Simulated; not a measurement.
# Ba15O16, PBE: a self-consistent calculation at fixed positions

Program: an electronic-structure code (development build), plane waves with its own PAW datasets. The cell is a crystal's, with a point defect. It was generated, and needn't be a real material.

## Input

Lengths are in Å, energies in eV and positions fractional. Keys for the starting density, mixing and convergence are left out.

```yaml
crystal:
  lattice:
    - [-5.55978319, 5.55978319, 5.55978319]
    - [5.55978319, -5.55978319, 5.55978319]
    - [5.55978319, 5.55978319, -5.55978319]
  atoms:
    - { symbol: Ba, position: [0.0, 0.25, 0.75] }
    - { symbol: Ba, position: [0.0, 0.5, 0.5] }
    - { symbol: Ba, position: [0.0, 0.75, 0.25] }
    - { symbol: Ba, position: [0.25, 0.0, 0.75] }
    - { symbol: Ba, position: [0.25, 0.25, 0.5] }
    - { symbol: Ba, position: [0.25, 0.5, 0.25] }
    - { symbol: Ba, position: [0.25, 0.75, 0.0] }
    - { symbol: Ba, position: [0.5, 0.0, 0.5] }
    - { symbol: Ba, position: [0.5, 0.25, 0.25] }
    - { symbol: Ba, position: [0.5, 0.5, 0.0] }
    - { symbol: Ba, position: [0.5, 0.75, 0.75] }
    - { symbol: Ba, position: [0.75, 0.0, 0.25] }
    - { symbol: Ba, position: [0.75, 0.25, 0.0] }
    - { symbol: Ba, position: [0.75, 0.5, 0.75] }
    - { symbol: Ba, position: [0.75, 0.75, 0.5] }
    - { symbol: O, position: [0.5, 0.5, 0.5] }
    - { symbol: O, position: [0.5, 0.75, 0.25] }
    - { symbol: O, position: [0.5, 0.0, 0.0] }
    - { symbol: O, position: [0.5, 0.25, 0.75] }
    - { symbol: O, position: [0.75, 0.5, 0.25] }
    - { symbol: O, position: [0.75028636, 0.75028636, 0.0], spin: 0.1667 }
    - { symbol: O, position: [0.75028636, 0.0, 0.75028636], spin: 0.1667 }
    - { symbol: O, position: [0.75, 0.25, 0.5] }
    - { symbol: O, position: [0.0, 0.5, 0.0] }
    - { symbol: O, position: [0.0, 0.75028636, 0.75028636], spin: 0.1667 }
    - { symbol: O, position: [0.0, 0.0, 0.5] }
    - { symbol: O, position: [0.0, 0.24971364, 0.24971364], spin: 0.1667 }
    - { symbol: O, position: [0.25, 0.5, 0.75] }
    - { symbol: O, position: [0.25, 0.75, 0.5] }
    - { symbol: O, position: [0.24971364, 0.0, 0.24971364], spin: 0.1667 }
    - { symbol: O, position: [0.24971364, 0.24971364, 0.0], spin: 0.1667 }
kpoints:
  mp_grid: { grid: [3, 3, 3], shift: [0.0, 0.0, 0.0] }
magnetization:
  spin_polarized: true
scf:
  occupations: { method: fermi_dirac, width: 0.0138 }
hamiltonian:
  pseudopotentials: { kind: paw }
  xc: pbe
basis:
  ecutwfc: 420
total_charge: -1
```

## Result

- Free energy: -98348.2713 eV per cell, -3172.5249 eV per atom (its zero depends on the PAW datasets)
- Energy extrapolated to zero smearing: -98348.2700 eV per cell
- Valence electrons: 247
- k-points at the start of the run: 4
- Spin: collinear

Electrons near each atom are the smooth valence density's integral over a sphere (radii in Å: Ba 1.40, O 0.95). The spheres may overlap, only waves up to 11 Å⁻¹ are summed, and the values aren't ionic charges. The spin moments are the program's own, from other spheres that don't overlap.

| Atom | Electrons | Spin moment, μB |
|---|---|---|
| Ba 1 | 7.42 | 0.00 |
| Ba 2 | 7.43 | 0.01 |
| Ba 3 | 7.42 | 0.00 |
| Ba 4 | 7.42 | 0.00 |
| Ba 5 | 7.42 | 0.00 |
| Ba 6 | 7.42 | 0.00 |
| Ba 7 | 7.42 | 0.00 |
| Ba 8 | 7.43 | 0.01 |
| Ba 9 | 7.42 | 0.00 |
| Ba 10 | 7.43 | 0.01 |
| Ba 11 | 7.42 | 0.00 |
| Ba 12 | 7.42 | 0.00 |
| Ba 13 | 7.42 | 0.00 |
| Ba 14 | 7.42 | 0.00 |
| Ba 15 | 7.42 | 0.00 |
| O 16 | 5.58 | 0.00 |
| O 17 | 5.58 | 0.00 |
| O 18 | 5.58 | 0.00 |
| O 19 | 5.58 | 0.00 |
| O 20 | 5.58 | 0.00 |
| O 21 | 5.52 | 0.17 |
| O 22 | 5.52 | 0.17 |
| O 23 | 5.58 | 0.00 |
| O 24 | 5.58 | 0.00 |
| O 25 | 5.52 | 0.17 |
| O 26 | 5.58 | 0.00 |
| O 27 | 5.52 | 0.17 |
| O 28 | 5.58 | 0.00 |
| O 29 | 5.58 | 0.00 |
| O 30 | 5.52 | 0.17 |
| O 31 | 5.52 | 0.17 |

Long-wave Fourier components of the smooth valence density, as its integral over the cell times exp(-iG·r), in electrons:

| h k l | d, Å | Re | Im |
|---|---|---|---|
| 1 0 -1 | 7.863 | -8.10 | 0.00 |
| 1 -1 0 | 7.863 | -8.10 | 0.00 |
| 0 0 1 | 7.863 | -8.10 | 0.00 |
| 0 1 0 | 7.863 | -8.10 | 0.00 |
| 0 1 -1 | 7.863 | -8.10 | 0.00 |
| 1 0 0 | 7.863 | -8.10 | 0.00 |
| 1 1 -1 | 5.560 | -6.87 | 0.00 |
| 1 -1 1 | 5.560 | -6.87 | 0.00 |
| 1 -1 -1 | 5.560 | -6.87 | 0.00 |
| 2 -1 -1 | 4.540 | -5.81 | 0.00 |
| 0 1 1 | 4.540 | -5.81 | 0.00 |
| 0 1 -2 | 4.540 | -5.81 | 0.00 |
| 0 2 -1 | 4.540 | -5.81 | 0.00 |
| 1 0 1 | 4.540 | -5.81 | 0.00 |

This state isn't known to be the ground state.
